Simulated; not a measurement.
# Co4Ge4Sm4, PBE +U: a self-consistent calculation at fixed positions

Program: an electronic-structure code (development build), plane waves with its own PAW datasets. The cell is a known structure type with other elements put in, at an estimated volume. It was generated, and needn't be a real material.

## Input

Lengths are in Å, energies in eV and positions fractional. Keys for the starting density, mixing and convergence are left out.

```yaml
crystal:
  lattice:
    - [3.96608908, 3.96608908, 0.0]
    - [-3.96608908, 3.96608908, 0.0]
    - [1.98304454, 1.98304454, -7.53644435]
  atoms:
    - { symbol: Co, position: [0.25, 0.25, 0.0] }
    - { symbol: Co, position: [0.75, 0.75, 0.0] }
    - { symbol: Co, position: [0.25, 0.75, 0.0] }
    - { symbol: Co, position: [0.75, 0.25, 0.0] }
    - { symbol: Ge, position: [0.134, 0.0, 0.732] }
    - { symbol: Ge, position: [0.634, 0.5, 0.732] }
    - { symbol: Ge, position: [0.366, 0.5, 0.268] }
    - { symbol: Ge, position: [0.866, 0.0, 0.268] }
    - { symbol: Sm, position: [0.323, 0.0, 0.354] }
    - { symbol: Sm, position: [0.823, 0.5, 0.354] }
    - { symbol: Sm, position: [0.177, 0.5, 0.646] }
    - { symbol: Sm, position: [0.677, 0.0, 0.646] }
kpoints:
  mp_grid: { grid: [4, 3, 3], shift: [0.0, 0.0, 0.0] }
magnetization:
  spin_polarized: true
scf:
  occupations: { method: fermi_dirac, width: 0.0898 }
hamiltonian:
  pseudopotentials: { kind: paw }
  xc: pbe
  hubbard:
    projectors: all-electron-ortho-atomic
    sites: [{ species: Co, l: d, u_eff: 1.36 }]
basis:
  ecutwfc: 420
```

## Result

- Free energy: -70660.3996 eV per cell, -5888.3666 eV per atom (its zero depends on the PAW datasets)
- Energy extrapolated to zero smearing: -70659.9905 eV per cell
- Valence electrons: 188
- k-points at the start of the run: 14
- Spin: collinear
- Total spin moment of the cell: about 29.6 μB

Electrons near each atom are the smooth valence density's integral over a sphere (radii in Å: Co 1.39, Ge 1.40, Sm 1.40). The spheres may overlap, only waves up to 11 Å⁻¹ are summed, and the values aren't ionic charges. The spin moments are the program's own, from other spheres that don't overlap.

| Atom | Electrons | Spin moment, μB |
|---|---|---|
| Co 1 | 16.09 | 1.89 |
| Co 2 | 16.09 | 1.89 |
| Co 3 | 16.09 | 1.89 |
| Co 4 | 16.09 | 1.89 |
| Ge 5 | 13.01 | -0.08 |
| Ge 6 | 13.01 | -0.08 |
| Ge 7 | 13.01 | -0.08 |
| Ge 8 | 13.01 | -0.08 |
| Sm 9 | 13.84 | 5.40 |
| Sm 10 | 13.84 | 5.40 |
| Sm 11 | 13.84 | 5.40 |
| Sm 12 | 13.84 | 5.40 |

Long-wave Fourier components of the smooth valence density, as its integral over the cell times exp(-iG·r), in electrons:

| h k l | d, Å | Re | Im |
|---|---|---|---|
| 0 0 1 | 7.536 | 23.9 | 0.00 |
| 1 1 0 | 3.836 | 10.3 | 0.00 |
| 1 1 1 | 3.836 | 10.3 | 0.00 |
| 1 -1 0 | 3.836 | 10.3 | 0.00 |
| 1 -1 1 | 3.836 | 10.3 | 0.00 |
| 0 0 2 | 3.768 | 1.82 | 0.00 |
| 1 1 2 | 3.113 | 2.90 | 0.00 |
| 1 1 -1 | 3.113 | 2.90 | 0.00 |
| 1 -1 2 | 3.113 | 2.90 | 0.00 |
| 1 -1 -1 | 3.113 | 2.90 | 0.00 |
| 0 2 0 | 2.804 | 21.2 | 0.00 |
| 2 0 1 | 2.804 | 21.2 | 0.00 |
| 2 0 0 | 2.628 | -69.1 | 0.00 |
| 2 0 2 | 2.628 | -69.1 | 0.00 |

This state isn't known to be the ground state. An open f shell has many self-consistent states, and a run often ends in a higher one.
